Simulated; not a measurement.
# Pd3Sn, r2SCANh: a self-consistent calculation at fixed positions

Program: an electronic-structure code (development build), plane waves with its own PAW datasets. The cell is a known structure type with other elements put in, at an estimated volume. It was generated, and needn't be a real material.

## Input

Lengths are in Å, energies in eV and positions fractional. Keys for the starting density, mixing and convergence are left out.

```yaml
crystal:
  lattice:
    - [3.941932, 0.0, 0.0]
    - [0.0, 3.941932, 0.0]
    - [0.0, 0.0, 3.941932]
  atoms:
    - { symbol: Pd, position: [0.5, 0.5, 0.0] }
    - { symbol: Pd, position: [0.0, 0.5, 0.5] }
    - { symbol: Pd, position: [0.5, 0.0, 0.5] }
    - { symbol: Sn, position: [0.0, 0.0, 0.0] }
kpoints:
  mp_grid: { grid: [3, 3, 3], shift: [0, 0, 0] }
magnetization:
  spin_polarized: false
scf:
  occupations: { method: gaussian, width: 0.0146 }
hamiltonian:
  pseudopotentials: { kind: paw }
  xc: r2scanh
basis:
  ecutwfc: 500
```

## Result

The hybrid ran on the mesh above. Its free energy and density were then corrected to a 5×5×5 mesh, by adding the change that an r2SCAN run showed between the two meshes.

- Free energy: -26996.4362 eV per cell, -6749.1091 eV per atom (its zero depends on the PAW datasets)
- Valence electrons: 68
- k-points at the start of the run: 4
- Spin: not polarised

Electrons near each atom are the smooth valence density's integral over a sphere (radii in Å: Pd 1.40, Sn 1.40). The spheres may overlap, only waves up to 11 Å⁻¹ are summed, and the values aren't ionic charges.

| Atom | Electrons |
|---|---|
| Pd 1 | 17.51 |
| Pd 2 | 17.51 |
| Pd 3 | 17.51 |
| Sn 4 | 12.38 |

Long-wave Fourier components of the smooth valence density, as its integral over the cell times exp(-iG·r), in electrons:

| h k l | d, Å | Re | Im |
|---|---|---|---|
| 0 0 1 | 3.942 | -4.03 | 0.00 |
| 0 1 0 | 3.942 | -4.03 | 0.00 |
| 1 0 0 | 3.942 | -4.03 | 0.00 |
| 0 1 1 | 2.787 | -3.39 | 0.00 |
| 0 1 -1 | 2.787 | -3.39 | 0.00 |
| 1 0 1 | 2.787 | -3.39 | 0.00 |
| 1 0 -1 | 2.787 | -3.39 | 0.00 |
| 1 1 0 | 2.787 | -3.39 | 0.00 |
| 1 -1 0 | 2.787 | -3.39 | 0.00 |
| 1 1 1 | 2.276 | 32.7 | 0.00 |
| 1 1 -1 | 2.276 | 32.7 | 0.00 |
| 1 -1 1 | 2.276 | 32.7 | 0.00 |
| 1 -1 -1 | 2.276 | 32.7 | 0.00 |
| 0 0 2 | 1.971 | 26.9 | 0.00 |

This state isn't known to be the ground state.
